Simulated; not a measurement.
# Os4Lu2, a composed functional: a self-consistent calculation at fixed positions

Program: an electronic-structure code (development build), plane waves with its own PAW datasets. The cell is a known structure type with other elements put in, at an estimated volume. It was generated, and needn't be a real material.

## Input

Lengths are in Å, energies in eV and positions fractional. Keys for the starting density, mixing and convergence are left out.

```yaml
crystal:
  lattice:
    - [0.0, 3.704204, 3.704204]
    - [3.704204, 0.0, 3.704204]
    - [3.704204, 3.704204, 0.0]
  atoms:
    - { symbol: Os, position: [0.625, 0.625, 0.625] }
    - { symbol: Os, position: [0.125, 0.625, 0.625] }
    - { symbol: Os, position: [0.625, 0.625, 0.125] }
    - { symbol: Os, position: [0.625, 0.125, 0.625] }
    - { symbol: Lu, position: [0.0, 0.0, 0.0] }
    - { symbol: Lu, position: [0.25, 0.25, 0.25] }
kpoints:
  mp_grid: { grid: [3, 3, 3], shift: [0, 0, 0] }
magnetization:
  spin_polarized: false
scf:
  occupations: { method: fermi_dirac }
hamiltonian:
  pseudopotentials: { kind: paw }
  xc:
    exchange: pbe
    correlation: pbe
    exx: { coeff: 0.247, omega: 0.27 }
basis:
  ecutwfc: 420
```

## Result

The hybrid ran on the mesh above. Its free energy and density were then corrected to a 4×4×4 mesh, by adding the change that a PBE run showed between the two meshes.

- Free energy: -75009.4445 eV per cell, -12501.5741 eV per atom (its zero depends on the PAW datasets)
- Valence electrons: 114
- k-points at the start of the run: 4
- Spin: not polarised

Electrons near each atom are the smooth valence density's integral over a sphere (radii in Å: Os 1.40, Lu 1.40). The spheres may overlap, only waves up to 11 Å⁻¹ are summed, and the values aren't ionic charges.

| Atom | Electrons |
|---|---|
| Os 1 | 15.16 |
| Os 2 | 15.16 |
| Os 3 | 15.16 |
| Os 4 | 15.16 |
| Lu 5 | 23.04 |
| Lu 6 | 23.04 |

Long-wave Fourier components of the smooth valence density, as the integral over the cell of the density times exp(-iG·r), in electrons:

| h k l | d, Å | Re | Im |
|---|---|---|---|
| 0 1 0 | 4.277 | 3.43 | -3.43 |
| 1 0 0 | 4.277 | 3.43 | -3.43 |
| 1 1 1 | 4.277 | 3.43 | 3.43 |
| 0 0 1 | 4.277 | 3.43 | -3.43 |
| 1 -1 0 | 2.619 | 31.4 | 0.00 |
| 0 1 -1 | 2.619 | 31.4 | 0.00 |
| 1 0 -1 | 2.619 | 31.4 | 0.00 |
| 1 2 1 | 2.619 | 31.4 | 0.00 |
| 2 1 1 | 2.619 | 31.4 | 0.00 |
| 1 1 2 | 2.619 | 31.4 | 0.00 |
| 0 2 1 | 2.234 | 22.6 | 22.6 |
| 2 0 1 | 2.234 | 22.6 | 22.6 |
| 1 1 -1 | 2.234 | 22.6 | -22.6 |
| 1 2 0 | 2.234 | 22.6 | 22.6 |

This state isn't known to be the ground state.
